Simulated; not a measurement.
# FeO3La, PBE +U: a self-consistent calculation at fixed positions

Program: an electronic-structure code (development build), plane waves with its own PAW datasets. The cell is a known structure type with other elements put in, at an estimated volume. It was generated, and needn't be a real material.

## Input

Lengths are in Å, energies in eV and positions fractional. Keys for the starting density, mixing and convergence are left out.

```yaml
crystal:
  lattice:
    - [3.90076047, 0.0, 0.0]
    - [0.0, 3.90076047, 0.0]
    - [0.0, 0.0, 3.90076047]
  atoms:
    - { symbol: Fe, position: [0.0, 0.0, 0.0], spin: 4.0 }
    - { symbol: O, position: [0.5, 0.0, 0.0] }
    - { symbol: O, position: [0.0, 0.5, 0.0] }
    - { symbol: O, position: [0.0, 0.0, 0.5] }
    - { symbol: La, position: [0.5, 0.5, 0.5] }
kpoints:
  mp_grid: { grid: [5, 5, 5], shift: [0.5, 0.5, 0.5] }
magnetization:
  spin_polarized: true
scf:
  occupations: { method: fermi_dirac }
hamiltonian:
  pseudopotentials: { kind: paw }
  xc: pbe
  hubbard:
    sites: [{ species: Fe, l: d, u_eff: 5.74 }]
    projectors: all-electron-ortho-atomic
basis:
  ecutwfc: 420
```

## Result

- Free energy: -12434.3664 eV per cell, -2486.8733 eV per atom (its zero depends on the PAW datasets)
- Energy extrapolated to zero smearing: -12434.3646 eV per cell
- Valence electrons: 45
- k-points at the start of the run: 10
- Spin: collinear
- Total spin moment of the cell: about 5.0 μB

Electrons near each atom are the smooth valence density's integral over a sphere (radii in Å: Fe 1.40, O 0.95, La 1.40). The spheres may overlap, only waves up to 11 Å⁻¹ are summed, and the values aren't ionic charges. The spin moments are the program's own, from other spheres that don't overlap.

| Atom | Electrons | Spin moment, μB |
|---|---|---|
| Fe 1 | 16.37 | 3.97 |
| O 2 | 5.75 | 0.19 |
| O 3 | 5.75 | 0.19 |
| O 4 | 5.75 | 0.19 |
| La 5 | 8.10 | 0.00 |

Eigenvalues of the Hubbard occupation matrices (spin up; spin down):

- Fe 1 3d: 0.99 0.99 1.00 1.00 1.00; 0.09 0.09 0.09 0.25 0.25

Long-wave Fourier components of the smooth valence density, as the integral over the cell of the density times exp(-iG·r), in electrons:

| h k l | d, Å | Re | Im |
|---|---|---|---|
| 0 0 1 | 3.901 | 12.0 | 0.00 |
| 0 1 0 | 3.901 | 12.0 | 0.00 |
| 1 0 0 | 3.901 | 12.0 | 0.00 |
| 0 1 1 | 2.758 | 9.76 | 0.00 |
| 0 1 -1 | 2.758 | 9.76 | 0.00 |
| 1 0 1 | 2.758 | 9.76 | 0.00 |
| 1 0 -1 | 2.758 | 9.76 | 0.00 |
| 1 1 0 | 2.758 | 9.76 | 0.00 |
| 1 -1 0 | 2.758 | 9.76 | 0.00 |
| 1 1 1 | 2.252 | -3.56 | 0.00 |
| 1 1 -1 | 2.252 | -3.56 | 0.00 |
| 1 -1 1 | 2.252 | -3.56 | 0.00 |
| 1 -1 -1 | 2.252 | -3.56 | 0.00 |
| 0 0 2 | 1.950 | 18.2 | 0.00 |

This state isn't known to be the ground state.
